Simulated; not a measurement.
# Ge2Os2Nd, PBE: a self-consistent calculation at fixed positions

Program: an electronic-structure code (development build), plane waves with its own PAW datasets. The cell is a known structure type with other elements put in, then strained and with its atoms displaced. It was generated, and needn't be a real material.

## Input

Lengths are in Å, energies in eV and positions fractional. Keys for the starting density, mixing and convergence are left out.

```yaml
crystal:
  lattice:
    - [-0.039949, 4.255867, -0.008012]
    - [4.358795, -0.039949, -0.002215]
    - [2.16205, 2.117464, -5.194635]
  atoms:
    - { symbol: Ge, position: [0.371393, 0.382003, 0.244479] }
    - { symbol: Ge, position: [0.622058, 0.622346, 0.766417] }
    - { symbol: Os, position: [0.734049, 0.228907, 0.50459] }
    - { symbol: Os, position: [0.252379, 0.776329, 0.489179] }
    - { symbol: Nd, position: [0.975963, 0.978402, 0.030712] }
kpoints:
  mp_grid: { grid: [5, 5, 4], shift: [0.5, 0.5, 0.0] }
magnetization:
  spin_polarized: false
scf:
  occupations: { method: fermi_dirac }
  lower_state_search: "off"
hamiltonian:
  pseudopotentials: { kind: paw }
  xc: pbe
basis:
  ecutwfc: 420
```

## Result

- Free energy: -38690.0259 eV per cell, -7738.0052 eV per atom (its zero depends on the PAW datasets)
- Energy extrapolated to zero smearing: -38689.7348 eV per cell
- Valence electrons: 74
- k-points at the start of the run: 51
- Spin: not polarised

Electrons near each atom are the smooth valence density's integral over a sphere (radii in Å: Ge 1.40, Os 1.40, Nd 1.40). The spheres may overlap, only waves up to 11 Å⁻¹ are summed, and the values aren't ionic charges.

| Atom | Electrons |
|---|---|
| Ge 1 | 13.45 |
| Ge 2 | 13.32 |
| Os 3 | 14.82 |
| Os 4 | 14.83 |
| Nd 5 | 11.48 |

Long-wave Fourier components of the smooth valence density, as its integral over the cell times exp(-iG·r), in electrons:

| h k l | d, Å | Re | Im |
|---|---|---|---|
| 0 0 1 | 5.189 | -14.3 | -2.60 |
| 0 1 1 | 4.020 | -9.82 | 0.27 |
| 0 1 0 | 4.017 | -4.00 | 1.37 |
| 1 0 1 | 3.942 | -7.81 | -0.13 |
| 1 0 0 | 3.932 | -8.31 | 0.94 |
| 1 -1 0 | 3.073 | 7.77 | -0.33 |
| 1 1 1 | 3.017 | 7.87 | -0.75 |
| 0 1 2 | 2.711 | 17.7 | -2.32 |
| 0 1 -1 | 2.708 | 13.6 | 2.19 |
| 1 0 2 | 2.689 | 16.9 | -1.77 |
| 1 0 -1 | 2.679 | 18.8 | 2.57 |
| 1 -1 1 | 2.647 | 22.7 | 0.27 |
| 1 -1 -1 | 2.642 | 21.6 | 1.78 |
| 1 1 2 | 2.612 | 22.5 | 0.38 |

This state isn't known to be the ground state.
